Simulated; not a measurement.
# N3Tm9, r2SCAN: a self-consistent calculation at fixed positions

Program: an electronic-structure code (development build), plane waves with its own PAW datasets. The system is an isolated atom, molecule or cluster in a periodic box.

## Input

Lengths are in Å, energies in eV and positions fractional. Keys for the starting density, mixing and convergence are left out.

```yaml
crystal:
  lattice:
    - [12.072383, 0.0, 0.0]
    - [0.0, 12.072383, 0.0]
    - [0.0, 0.0, 12.072383]
  atoms:
    - { symbol: "N", position: [0.5, 0.5, 0.5] }
    - { symbol: Tm, position: [0.305797894, 0.5, 0.5] }
    - { symbol: Tm, position: [0.5, 0.5, 0.305797894] }
    - { symbol: Tm, position: [0.5, 0.694202106, 0.5] }
    - { symbol: Tm, position: [0.5, 0.305797894, 0.5] }
    - { symbol: Tm, position: [0.5, 0.5, 0.694202106] }
    - { symbol: Tm, position: [0.694202106, 0.5, 0.5] }
    - { symbol: Tm, position: [0.694202106, 0.305797894, 0.694202106] }
    - { symbol: Tm, position: [0.305797894, 0.305797894, 0.305797894] }
    - { symbol: "N", position: [0.5, 0.305797894, 0.305797894] }
    - { symbol: Tm, position: [0.694202106, 0.694202106, 0.305797894] }
    - { symbol: "N", position: [0.305797894, 0.5, 0.305797894] }
kpoints:
  mp_grid: { grid: [1, 1, 1], shift: [0.0, 0.0, 0.0] }
magnetization:
  spin_polarized: false
scf:
  occupations: { method: fermi_dirac }
  lower_state_search: standard
hamiltonian:
  pseudopotentials: { kind: paw }
  xc: r2scan
basis:
  ecutwfc: 500
```

## Result

- Free energy: -117445.6597 eV per cell, -9787.1383 eV per atom (its zero depends on the PAW datasets)
- Energy extrapolated to zero smearing: -117444.3013 eV per cell
- Valence electrons: 222
- k-points at the start of the run: 1
- Spin: not polarised

Electrons near each atom are the smooth valence density's integral over a sphere (radii in Å: N 1.02, Tm 1.40). The spheres may overlap, only waves up to 11 Å⁻¹ are summed, and the values aren't ionic charges.

| Atom | Electrons |
|---|---|
| N 1 | 4.96 |
| Tm 2 | 20.96 |
| Tm 3 | 21.01 |
| Tm 4 | 20.93 |
| Tm 5 | 20.98 |
| Tm 6 | 20.93 |
| Tm 7 | 20.95 |
| Tm 8 | 20.84 |
| Tm 9 | 20.91 |
| N 10 | 4.63 |
| Tm 11 | 20.85 |
| N 12 | 4.63 |

Long-wave Fourier components of the smooth valence density, as its integral over the cell times exp(-iG·r), in electrons:

| h k l | d, Å | Re | Im |
|---|---|---|---|
| 0 0 1 | 12.072 | -136 | -30.4 |
| 0 1 0 | 12.072 | -139 | -25.6 |
| 1 0 0 | 12.072 | -139 | 16.2 |
| 0 1 1 | 8.537 | 102 | 22.1 |
| 0 1 -1 | 8.537 | 73.3 | -4.68 |
| 1 0 1 | 8.537 | 64.5 | 7.85 |
| 1 0 -1 | 8.537 | 111 | -18.8 |
| 1 1 0 | 8.537 | 70.1 | 9.57 |
| 1 -1 0 | 8.537 | 108 | -14.1 |
| 1 1 1 | 6.970 | -36.7 | 43.2 |
| 1 1 -1 | 6.970 | -54.5 | -49.2 |
| 1 -1 1 | 6.970 | -45.8 | -52.2 |
| 1 -1 -1 | 6.970 | -71.5 | 61.7 |
| 0 0 2 | 6.036 | 0.99 | 19.3 |

This state isn't known to be the ground state.
